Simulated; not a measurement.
# La2CuGa6, a composed functional: a self-consistent calculation at fixed positions

Program: an electronic-structure code (development build), plane waves with its own PAW datasets. The cell is a crystal's, with a point defect. It was generated, and needn't be a real material.

## Input

Lengths are in Å, energies in eV and positions fractional. Keys for the starting density, mixing and convergence are left out.

```yaml
crystal:
  lattice:
    - [-2.232572, 6.459852, 5.306643]
    - [4.358662, -0.024739, -0.013228]
    - [2.183094, 2.162264, -5.337974]
  atoms:
    - { symbol: La, position: [0.055322, 0.075771, 0.8481] }
    - { symbol: La, position: [0.564646, 0.10903, 0.321743] }
    - { symbol: Cu, position: [0.747818, 0.494551, 0.714361] }
    - { symbol: Ga, position: [0.434227, 0.337214, 0.679655] }
    - { symbol: Ga, position: [0.93142, 0.38145, 0.173704] }
    - { symbol: Ga, position: [0.195031, 0.925088, 0.411899] }
    - { symbol: Ga, position: [0.67079, 0.857367, 0.950066] }
    - { symbol: Ga, position: [0.380238, 0.779646, 0.835355] }
    - { symbol: Ga, position: [0.857101, 0.710722, 0.38712] }
kpoints:
  mp_grid: { grid: [3, 5, 4], shift: [0.0, 0.0, 0.5] }
magnetization:
  spin_polarized: false
scf:
  occupations: { method: gaussian, width: 0.0732 }
  lower_state_search: "off"
hamiltonian:
  pseudopotentials: { kind: paw }
  xc:
    exchange: { pbe: { weight: 1.0, kappa: 0.625, mu: 0.1556 } }
    correlation: lda
basis:
  ecutwfc: 420
```

## Result

- Free energy: -41840.0738 eV per cell, -4648.8971 eV per atom (its zero depends on the PAW datasets)
- Energy extrapolated to zero smearing: -41840.0662 eV per cell
- Valence electrons: 119
- k-points at the start of the run: 30
- Spin: not polarised

Electrons near each atom are the smooth valence density's integral over a sphere (radii in Å: La 1.40, Cu 1.40, Ga 1.40). The spheres may overlap, only waves up to 11 Å⁻¹ are summed, and the values aren't ionic charges.

| Atom | Electrons |
|---|---|
| La 1 | 8.18 |
| La 2 | 8.22 |
| Cu 3 | 18.64 |
| Ga 4 | 12.19 |
| Ga 5 | 12.04 |
| Ga 6 | 11.99 |
| Ga 7 | 12.19 |
| Ga 8 | 12.38 |
| Ga 9 | 12.25 |

Long-wave Fourier components of the smooth valence density, as its integral over the cell times exp(-iG·r), in electrons:

| h k l | d, Å | Re | Im |
|---|---|---|---|
| 1 0 0 | 7.971 | -3.15 | 19.4 |
| 0 0 1 | 5.499 | -4.08 | 16.4 |
| 1 0 -1 | 5.323 | -1.54 | 27.4 |
| 1 -1 -1 | 4.042 | -9.29 | 19.5 |
| 0 1 0 | 4.025 | -4.29 | 10.3 |
| 1 0 1 | 4.006 | -3.46 | -16.9 |
| 2 0 0 | 3.986 | -9.21 | 12.3 |
| 1 -1 0 | 3.842 | -0.90 | -22.4 |
| 0 1 1 | 3.815 | 3.49 | -11.1 |
| 2 0 -1 | 3.807 | 11.3 | 5.85 |
| 2 -1 -1 | 3.426 | -2.48 | -18.5 |
| 1 1 0 | 3.387 | -6.78 | -23.0 |
| 2 -1 0 | 3.083 | 4.82 | -2.83 |
| 1 1 1 | 3.047 | 4.15 | 4.45 |

This state isn't known to be the ground state.
